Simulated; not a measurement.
# Mg4Zn8, r2SCAN: a self-consistent calculation at fixed positions

Program: an electronic-structure code (development build), plane waves with its own PAW datasets. The cell is a known structure type with other elements put in, at an estimated volume, with no exact symmetry. It was generated, and needn't be a real material.

## Input

Lengths are in Å, energies in eV and positions fractional. Keys for the starting density, mixing and convergence are left out.

```yaml
crystal:
  lattice:
    - [2.51018551, 4.35733136, 0.00866354]
    - [-2.56539851, 4.3892083, 0.02253567]
    - [-0.02284135, 0.02965977, 8.28196112]
  atoms:
    - { symbol: Mg, position: [0.338003, 0.359616, 0.07778] }
    - { symbol: Mg, position: [0.64967, 0.671175, 0.562173] }
    - { symbol: Mg, position: [0.303459, 0.33832, 0.459471] }
    - { symbol: Mg, position: [0.678806, 0.658031, 0.95977] }
    - { symbol: Zn, position: [0.950069, 0.975102, 0.039247] }
    - { symbol: Zn, position: [0.988303, 0.016686, 0.504986] }
    - { symbol: Zn, position: [0.272018, 0.867747, 0.256859] }
    - { symbol: Zn, position: [0.179123, 0.158019, 0.747255] }
    - { symbol: Zn, position: [0.842069, 0.314412, 0.268412] }
    - { symbol: Zn, position: [0.663685, 0.166243, 0.772058] }
    - { symbol: Zn, position: [0.833377, 0.862766, 0.271265] }
    - { symbol: Zn, position: [0.172227, 0.670866, 0.734725] }
kpoints:
  mp_grid: { grid: [4, 4, 2], shift: [0.5, 0.5, 0.5] }
magnetization:
  spin_polarized: false
scf:
  occupations: { method: fermi_dirac }
  lower_state_search: "off"
hamiltonian:
  pseudopotentials: { kind: paw }
  xc: r2scan
basis:
  ecutwfc: 500
```

## Result

- Free energy: -34310.7727 eV per cell, -2859.2311 eV per atom (its zero depends on the PAW datasets)
- Energy extrapolated to zero smearing: -34310.7254 eV per cell
- Valence electrons: 136
- k-points at the start of the run: 16
- Spin: not polarised

Electrons near each atom are the smooth valence density's integral over a sphere (radii in Å: Mg 1.40, Zn 1.40). The spheres may overlap, only waves up to 11 Å⁻¹ are summed, and the values aren't ionic charges.

| Atom | Electrons |
|---|---|
| Mg 1 | 8.96 |
| Mg 2 | 8.96 |
| Mg 3 | 9.01 |
| Mg 4 | 8.94 |
| Zn 5 | 11.77 |
| Zn 6 | 11.72 |
| Zn 7 | 11.77 |
| Zn 8 | 11.51 |
| Zn 9 | 11.71 |
| Zn 10 | 11.53 |
| Zn 11 | 11.86 |
| Zn 12 | 11.53 |

Long-wave Fourier components of the smooth valence density, as its integral over the cell times exp(-iG·r), in electrons:

| h k l | d, Å | Re | Im |
|---|---|---|---|
| 0 0 1 | 8.282 | -3.76 | -3.23 |
| 0 1 0 | 4.414 | 17.0 | -1.14 |
| 1 1 0 | 4.373 | 17.0 | 5.93 |
| 1 0 0 | 4.366 | 17.0 | 0.97 |
| 0 0 2 | 4.141 | -14.9 | -3.65 |
| 0 1 1 | 3.909 | 3.84 | -3.08 |
| 0 1 -1 | 3.882 | -6.02 | 6.04 |
| 1 1 1 | 3.878 | -3.68 | 0.76 |
| 1 0 -1 | 3.864 | -10.3 | 11.8 |
| 1 0 1 | 3.860 | 3.86 | -1.96 |
| 1 1 -1 | 3.856 | 4.11 | 10.8 |
| 0 1 2 | 3.033 | -5.04 | 4.47 |
| 1 1 2 | 3.017 | -4.56 | -2.20 |
| 0 1 -2 | 3.007 | -11.5 | 2.69 |

This state isn't known to be the ground state.
